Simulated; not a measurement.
# Al4Gd2, HSE06: a self-consistent calculation at fixed positions

Program: an electronic-structure code (development build), plane waves with its own PAW datasets. The cell is a known structure type with other elements put in, at an estimated volume. It was generated, and needn't be a real material.

## Input

Lengths are in Å, energies in eV and positions fractional. Keys for the starting density, mixing and convergence are left out.

```yaml
crystal:
  lattice:
    - [0.0, 4.027089, 4.027089]
    - [4.027089, 0.0, 4.027089]
    - [4.027089, 4.027089, 0.0]
  atoms:
    - { symbol: Al, position: [0.625, 0.625, 0.625] }
    - { symbol: Al, position: [0.125, 0.625, 0.625] }
    - { symbol: Al, position: [0.625, 0.625, 0.125] }
    - { symbol: Al, position: [0.625, 0.125, 0.625] }
    - { symbol: Gd, position: [0.0, 0.0, 0.0] }
    - { symbol: Gd, position: [0.25, 0.25, 0.25] }
kpoints:
  mp_grid: { grid: [2, 2, 2], shift: [0, 0, 0] }
magnetization:
  spin_polarized: false
scf:
  occupations: { method: fermi_dirac }
hamiltonian:
  pseudopotentials: { kind: paw }
  xc: hse06
basis:
  ecutwfc: 420
```

## Result

The hybrid ran on the mesh above. Its free energy and density were then corrected to a 4×4×4 mesh, by adding the change that a PBE run showed between the two meshes.

- Free energy: -20805.0080 eV per cell, -3467.5013 eV per atom (its zero depends on the PAW datasets)
- Valence electrons: 48
- Spin: not polarised

Electrons near each atom are the smooth valence density's integral over a sphere (radii in Å: Al 1.40, Gd 1.40). The spheres may overlap, only waves up to 11 Å⁻¹ are summed, and the values aren't ionic charges.

| Atom | Electrons |
|---|---|
| Al 1 | 2.06 |
| Al 2 | 2.06 |
| Al 3 | 2.06 |
| Al 4 | 2.06 |
| Gd 5 | 15.93 |
| Gd 6 | 15.93 |

Long-wave Fourier components of the smooth valence density, as its integral over the cell times exp(-iG·r), in electrons:

| h k l | d, Å | Re | Im |
|---|---|---|---|
| 0 0 1 | 4.650 | 11.7 | -11.7 |
| 0 1 0 | 4.650 | 11.7 | -11.7 |
| 1 0 0 | 4.650 | 11.7 | -11.7 |
| 1 1 1 | 4.650 | 11.7 | 11.7 |
| 0 1 -1 | 2.848 | 20.2 | 0.00 |
| 1 0 -1 | 2.848 | 20.2 | 0.00 |
| 1 1 2 | 2.848 | 20.2 | 0.00 |
| 1 2 1 | 2.848 | 20.2 | 0.00 |
| 1 -1 0 | 2.848 | 20.2 | 0.00 |
| 2 1 1 | 2.848 | 20.2 | 0.00 |
| 0 1 2 | 2.428 | 8.80 | 8.80 |
| 0 2 1 | 2.428 | 8.80 | 8.80 |
| 1 0 2 | 2.428 | 8.80 | 8.80 |
| 1 2 2 | 2.428 | 8.80 | -8.80 |

This state isn't known to be the ground state.
